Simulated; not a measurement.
# Hg2Ba2Cu2, HSE06: a self-consistent calculation at fixed positions

Program: an electronic-structure code (development build), plane waves with its own PAW datasets. The cell is a known structure type with other elements put in, at an estimated volume. It was generated, and needn't be a real material.

## Input

Lengths are in Å, energies in eV and positions fractional. Keys for the starting density, mixing and convergence are left out.

```yaml
crystal:
  lattice:
    - [4.607844, 0.0, 0.0]
    - [-2.303922, 3.990514, 0.0]
    - [0.0, 0.0, 9.212845]
  atoms:
    - { symbol: Hg, position: [0.3333, 0.6667, 0.25], spin: 0.0 }
    - { symbol: Hg, position: [0.6666, 0.3333, 0.75], spin: 0.0 }
    - { symbol: Ba, position: [0.0, 0.0, 0.0], spin: 0.0 }
    - { symbol: Ba, position: [0.0, 0.0, 0.5], spin: 0.0 }
    - { symbol: Cu, position: [0.3333, 0.6667, 0.75], spin: 1.0 }
    - { symbol: Cu, position: [0.6666, 0.3333, 0.25], spin: 1.0 }
kpoints:
  mp_grid: { grid: [3, 3, 1], shift: [0, 0, 0] }
magnetization:
  spin_polarized: true
scf:
  occupations: { method: methfessel_paxton, width: 0.0141 }
hamiltonian:
  pseudopotentials: { kind: paw }
  xc: hse06
basis:
  ecutwfc: 420
```

## Result

The hybrid ran on the mesh above. Its free energy and density were then corrected to a 5×5×2 mesh, by adding the change that a PBE run showed between the two meshes.

- Free energy: -52792.2137 eV per cell, -8798.7023 eV per atom (its zero depends on the PAW datasets)
- Valence electrons: 98
- k-points at the start of the run: 4
- Spin: collinear, with every site's spin moment under 0.01 μB

Electrons near each atom are the smooth valence density's integral over a sphere (radii in Å: Hg 1.40, Ba 1.40, Cu 1.40). The spheres may overlap, only waves up to 11 Å⁻¹ are summed, and the values aren't ionic charges.

| Atom | Electrons |
|---|---|
| Hg 1 | 18.72 |
| Hg 2 | 18.72 |
| Ba 3 | 7.32 |
| Ba 4 | 7.32 |
| Cu 5 | 18.41 |
| Cu 6 | 18.41 |

Long-wave Fourier components of the smooth valence density, as its integral over the cell times exp(-iG·r), in electrons:

| h k l | d, Å | Re | Im |
|---|---|---|---|
| 0 0 2 | 4.606 | -54.3 | 0.00 |
| 0 1 0 | 3.990 | -21.0 | 0.00 |
| 1 0 0 | 3.990 | -21.1 | -0.01 |
| 1 -1 0 | 3.990 | -21.1 | -0.01 |
| 0 1 1 | 3.662 | -2.43 | 0.00 |
| 0 1 -1 | 3.662 | 2.43 | 0.00 |
| 1 0 1 | 3.662 | 2.43 | 0.00 |
| 1 0 -1 | 3.662 | -2.43 | 0.00 |
| 1 -1 1 | 3.662 | -2.43 | 0.00 |
| 1 -1 -1 | 3.662 | 2.43 | 0.00 |
| 0 1 2 | 3.016 | 34.1 | 0.00 |
| 0 1 -2 | 3.016 | 34.1 | 0.00 |
| 1 0 2 | 3.016 | 34.1 | 0.01 |
| 1 0 -2 | 3.016 | 34.1 | 0.01 |

This state isn't known to be the ground state.
